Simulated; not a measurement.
# O6Bi2Mg2, revPBE: a self-consistent calculation at fixed positions

Program: an electronic-structure code (development build), plane waves with its own PAW datasets. The cell is a known structure type with other elements put in, at an estimated volume. It was generated, and needn't be a real material.

## Input

Lengths are in Å, energies in eV and positions fractional. Keys for the starting density, mixing and convergence are left out.

```yaml
crystal:
  lattice:
    - [5.636147, 0.0, 0.0]
    - [-2.818074, 4.881047, 0.0]
    - [0.0, -3.254028, 5.368048]
  atoms:
    - { symbol: O, position: [0.5375, 0.479, 0.7815] }
    - { symbol: O, position: [0.3025, 0.84, 0.7815] }
    - { symbol: O, position: [0.9415, 0.244, 0.7815] }
    - { symbol: O, position: [0.4625, 0.521, 0.2185] }
    - { symbol: O, position: [0.6975, 0.16, 0.2185] }
    - { symbol: O, position: [0.0585, 0.756, 0.2185] }
    - { symbol: Bi, position: [0.3404, 0.6808, 0.0212] }
    - { symbol: Bi, position: [0.6596, 0.3192, 0.9788] }
    - { symbol: Mg, position: [0.1312, 0.2624, 0.3936] }
    - { symbol: Mg, position: [0.8688, 0.7376, 0.6064] }
kpoints:
  mp_grid: { grid: [4, 4, 4], shift: [0.0, 0.0, 0.5] }
magnetization:
  spin_polarized: false
scf:
  occupations: { method: cold, width: 0.0196 }
  lower_state_search: "off"
hamiltonian:
  pseudopotentials: { kind: paw }
  xc: revpbe
basis:
  ecutwfc: 420
```

## Result

- Free energy: -32076.0369 eV per cell, -3207.6037 eV per atom (its zero depends on the PAW datasets)
- Energy extrapolated to zero smearing: -32076.0369 eV per cell
- Valence electrons: 86
- k-points at the start of the run: 12
- Spin: not polarised

Electrons near each atom are the smooth valence density's integral over a sphere (radii in Å: O 0.95, Bi 1.40, Mg 1.40). The spheres may overlap, only waves up to 11 Å⁻¹ are summed, and the values aren't ionic charges.

| Atom | Electrons |
|---|---|
| O 1 | 5.70 |
| O 2 | 5.70 |
| O 3 | 5.70 |
| O 4 | 5.70 |
| O 5 | 5.70 |
| O 6 | 5.70 |
| Bi 7 | 13.22 |
| Bi 8 | 13.22 |
| Mg 9 | 8.61 |
| Mg 10 | 8.61 |

Long-wave Fourier components of the smooth valence density, as its integral over the cell times exp(-iG·r), in electrons:

| h k l | d, Å | Re | Im |
|---|---|---|---|
| 0 0 1 | 5.368 | 16.5 | 0.00 |
| 1 0 0 | 4.671 | -4.66 | 0.00 |
| 1 -1 0 | 4.671 | -4.66 | 0.00 |
| 0 1 -1 | 4.671 | -4.66 | 0.00 |
| 1 0 -1 | 4.174 | -14.2 | 0.00 |
| 1 -1 1 | 4.174 | -14.2 | 0.00 |
| 0 1 0 | 4.174 | -14.2 | 0.00 |
| 1 0 1 | 3.106 | -21.9 | 0.00 |
| 0 1 -2 | 3.106 | -21.9 | 0.00 |
| 1 -1 -1 | 3.106 | -21.9 | 0.00 |
| 2 -1 0 | 2.818 | 16.4 | 0.00 |
| 1 1 -1 | 2.818 | 16.4 | 0.00 |
| 1 -2 1 | 2.818 | 16.4 | 0.00 |
| 1 0 -2 | 2.688 | -10.0 | 0.00 |

This state isn't known to be the ground state.
